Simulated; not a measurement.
# Ru2As4, r2SCAN: a self-consistent calculation at fixed positions

Program: an electronic-structure code (development build), plane waves with its own PAW datasets. The cell is a known structure type with other elements put in, at an estimated volume. It was generated, and needn't be a real material.

## Input

Lengths are in Å, energies in eV and positions fractional. Keys for the starting density, mixing and convergence are left out.

```yaml
crystal:
  lattice:
    - [5.4579359, 0.0, 0.0]
    - [0.0, 6.23403518, 0.0]
    - [0.0, 0.0, 3.02292055]
  atoms:
    - { symbol: Ru, position: [0.0, 0.0, 0.0] }
    - { symbol: Ru, position: [0.5, 0.5, 0.5] }
    - { symbol: As, position: [0.17067, 0.36607, 0.0] }
    - { symbol: As, position: [0.82933, 0.63393, 0.0] }
    - { symbol: As, position: [0.67067, 0.13393, 0.5] }
    - { symbol: As, position: [0.32933, 0.86607, 0.5] }
kpoints:
  mp_grid: { grid: [4, 3, 6], shift: [0.0, 0.0, 0.5] }
magnetization:
  spin_polarized: false
scf:
  occupations: { method: fermi_dirac, width: 0.0363 }
  lower_state_search: "off"
hamiltonian:
  pseudopotentials: { kind: paw }
  xc: r2scan
basis:
  ecutwfc: 500
```

## Result

- Free energy: -31242.4364 eV per cell, -5207.0727 eV per atom (its zero depends on the PAW datasets)
- Energy extrapolated to zero smearing: -31242.4364 eV per cell
- Valence electrons: 92
- k-points at the start of the run: 18
- Spin: not polarised

Electrons near each atom are the smooth valence density's integral over a sphere (radii in Å: Ru 1.40, As 1.40). The spheres may overlap, only waves up to 11 Å⁻¹ are summed, and the values aren't ionic charges.

| Atom | Electrons |
|---|---|
| Ru 1 | 15.41 |
| Ru 2 | 15.41 |
| As 3 | 14.26 |
| As 4 | 14.26 |
| As 5 | 14.26 |
| As 6 | 14.26 |

Long-wave Fourier components of the smooth valence density, as its integral over the cell times exp(-iG·r), in electrons:

| h k l | d, Å | Re | Im |
|---|---|---|---|
| 1 1 0 | 4.106 | 9.08 | 0.00 |
| 1 -1 0 | 4.106 | 9.08 | 0.00 |
| 0 2 0 | 3.117 | 15.3 | 0.00 |
| 2 0 0 | 2.729 | -2.87 | 0.00 |
| 0 1 1 | 2.720 | -7.40 | 0.00 |
| 0 1 -1 | 2.720 | -7.40 | 0.00 |
| 1 2 0 | 2.707 | 32.4 | 0.00 |
| 1 -2 0 | 2.707 | -32.4 | 0.00 |
| 1 0 1 | 2.644 | 34.7 | 0.00 |
| 1 0 -1 | 2.644 | 34.7 | 0.00 |
| 2 1 0 | 2.500 | -22.0 | 0.00 |
| 2 -1 0 | 2.500 | 22.0 | 0.00 |
| 1 1 1 | 2.434 | -22.5 | 0.00 |
| 1 1 -1 | 2.434 | -22.5 | 0.00 |

This state isn't known to be the ground state.
